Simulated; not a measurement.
# GaHSbBa, PBE: a self-consistent calculation at fixed positions

Program: an electronic-structure code (development build), plane waves with its own PAW datasets. The cell is a known structure type with other elements put in, then strained and with its atoms displaced. It was generated, and needn't be a real material.

## Input

Lengths are in Å, energies in eV and positions fractional. Keys for the starting density, mixing and convergence are left out.

```yaml
crystal:
  lattice:
    - [4.633608, 0.035041, -0.029787]
    - [-2.286457, 4.002059, -0.022438]
    - [-0.035199, -0.05094, 5.438973]
  atoms:
    - { symbol: Ga, position: [0.688712, 0.342552, 0.615] }
    - { symbol: H, position: [0.665621, 0.342824, 0.914502] }
    - { symbol: Sb, position: [0.341113, 0.667169, 0.46338] }
    - { symbol: Ba, position: [0.998751, 0.011746, 0.010199] }
kpoints:
  mp_grid: { grid: [5, 5, 4], shift: [0.5, 0.5, 0.0] }
magnetization:
  spin_polarized: false
scf:
  occupations: { method: fermi_dirac }
  lower_state_search: "off"
hamiltonian:
  pseudopotentials: { kind: paw }
  xc: pbe
basis:
  ecutwfc: 420
```

## Result

- Free energy: -16234.6855 eV per cell, -4058.6714 eV per atom (its zero depends on the PAW datasets)
- Energy extrapolated to zero smearing: -16234.6469 eV per cell
- Valence electrons: 39
- k-points at the start of the run: 51
- Spin: not polarised

Electrons near each atom are the smooth valence density's integral over a sphere (radii in Å: Ga 1.40, H 0.66, Sb 1.40, Ba 1.40). The spheres may overlap, only waves up to 11 Å⁻¹ are summed, and the values aren't ionic charges.

| Atom | Electrons |
|---|---|
| Ga 1 | 12.10 |
| H 2 | 0.68 |
| Sb 3 | 13.13 |
| Ba 4 | 7.35 |

Long-wave Fourier components of the smooth valence density, as its integral over the cell times exp(-iG·r), in electrons:

| h k l | d, Å | Re | Im |
|---|---|---|---|
| 0 0 1 | 5.438 | -13.2 | 4.70 |
| 1 0 0 | 4.040 | -5.05 | 1.21 |
| 0 1 0 | 4.019 | -6.44 | -0.29 |
| 1 -1 0 | 3.988 | -6.15 | 0.82 |
| 1 0 -1 | 3.275 | 19.3 | 3.39 |
| 0 1 -1 | 3.261 | 4.63 | -0.11 |
| 1 -1 -1 | 3.219 | 4.38 | 0.36 |
| 1 -1 1 | 3.213 | 19.1 | -5.53 |
| 1 0 1 | 3.212 | 3.18 | 0.14 |
| 0 1 1 | 3.204 | 19.1 | -5.61 |
| 0 0 2 | 2.719 | 11.4 | -4.70 |
| 1 1 0 | 2.334 | 17.0 | -2.04 |
| 2 -1 0 | 2.317 | 16.8 | -2.13 |
| 1 -2 0 | 2.304 | 16.9 | -0.12 |

This state isn't known to be the ground state.
